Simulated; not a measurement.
# C2Cr6As2, PBE +U: a self-consistent calculation at fixed positions

Program: an electronic-structure code (development build), plane waves with its own PAW datasets. The cell is a known structure type with other elements put in, at an estimated volume. It was generated, and needn't be a real material.

## Input

Lengths are in Å, energies in eV and positions fractional. Keys for the starting density, mixing and convergence are left out.

```yaml
crystal:
  lattice:
    - [3.08628759, 0.0, 0.0]
    - [1.5431443, -5.00239078, 0.0]
    - [0.0, 0.0, -7.59633286]
  atoms:
    - { symbol: C, position: [0.5, 0.0, 0.0] }
    - { symbol: C, position: [0.5, 0.0, 0.5] }
    - { symbol: Cr, position: [0.1283, 0.7434, 0.948] }
    - { symbol: Cr, position: [0.8717, 0.2566, 0.448] }
    - { symbol: Cr, position: [0.8717, 0.2566, 0.052] }
    - { symbol: Cr, position: [0.1283, 0.7434, 0.552] }
    - { symbol: As, position: [0.756, 0.488, 0.75] }
    - { symbol: As, position: [0.244, 0.512, 0.25] }
    - { symbol: Cr, position: [0.452, 0.096, 0.75] }
    - { symbol: Cr, position: [0.548, 0.904, 0.25] }
kpoints:
  mp_grid: { grid: [6, 4, 3], shift: [0.5, 0.0, 0.0] }
magnetization:
  spin_polarized: false
scf:
  occupations: { method: cold, width: 0.0366 }
hamiltonian:
  pseudopotentials: { kind: paw }
  xc: pbe
  hubbard:
    projectors: all-electron-ortho-atomic
    sites: [{ species: Cr, l: d, u_eff: 3.65 }]
basis:
  ecutwfc: 420
```

## Result

- Free energy: -30454.3663 eV per cell, -3045.4366 eV per atom (its zero depends on the PAW datasets)
- Energy extrapolated to zero smearing: -30454.3662 eV per cell
- Valence electrons: 122
- k-points at the start of the run: 24
- Spin: not polarised

Electrons near each atom are the smooth valence density's integral over a sphere (radii in Å: C 1.06, Cr 1.40, As 1.40). The spheres may overlap, only waves up to 11 Å⁻¹ are summed, and the values aren't ionic charges.

| Atom | Electrons |
|---|---|
| C 1 | 4.10 |
| C 2 | 4.10 |
| Cr 3 | 13.85 |
| Cr 4 | 13.85 |
| Cr 5 | 13.85 |
| Cr 6 | 13.85 |
| As 7 | 14.55 |
| As 8 | 14.55 |
| Cr 9 | 13.94 |
| Cr 10 | 13.94 |

Eigenvalues of the Hubbard occupation matrices (for one spin):

- Cr 3 3d: 0.38 0.47 0.48 0.58 0.73
- Cr 4 3d: 0.38 0.47 0.48 0.58 0.73
- Cr 5 3d: 0.38 0.47 0.48 0.58 0.73
- Cr 6 3d: 0.38 0.47 0.48 0.58 0.73
- Cr 9 3d: 0.16 0.48 0.48 0.67 0.77
- Cr 10 3d: 0.16 0.48 0.48 0.67 0.77

Long-wave Fourier components of the smooth valence density, as its integral over the cell times exp(-iG·r), in electrons:

| h k l | d, Å | Re | Im |
|---|---|---|---|
| 0 1 0 | 5.002 | -1.03 | 0.00 |
| 0 1 1 | 4.178 | 0.08 | 0.00 |
| 0 1 -1 | 4.178 | -0.08 | 0.00 |
| 0 0 2 | 3.798 | -4.49 | 0.00 |
| 0 1 2 | 3.025 | 8.09 | 0.00 |
| 0 1 -2 | 3.025 | 8.09 | 0.00 |
| 1 0 0 | 2.949 | 4.24 | 0.00 |
| 1 1 0 | 2.949 | 4.24 | 0.00 |
| 1 0 1 | 2.749 | -5.47 | 0.00 |
| 1 0 -1 | 2.749 | 5.47 | 0.00 |
| 1 1 1 | 2.749 | 5.46 | 0.00 |
| 1 1 -1 | 2.749 | -5.46 | 0.00 |
| 0 2 0 | 2.501 | -5.65 | 0.00 |
| 0 2 1 | 2.376 | 12.8 | 0.00 |

This state isn't known to be the ground state.
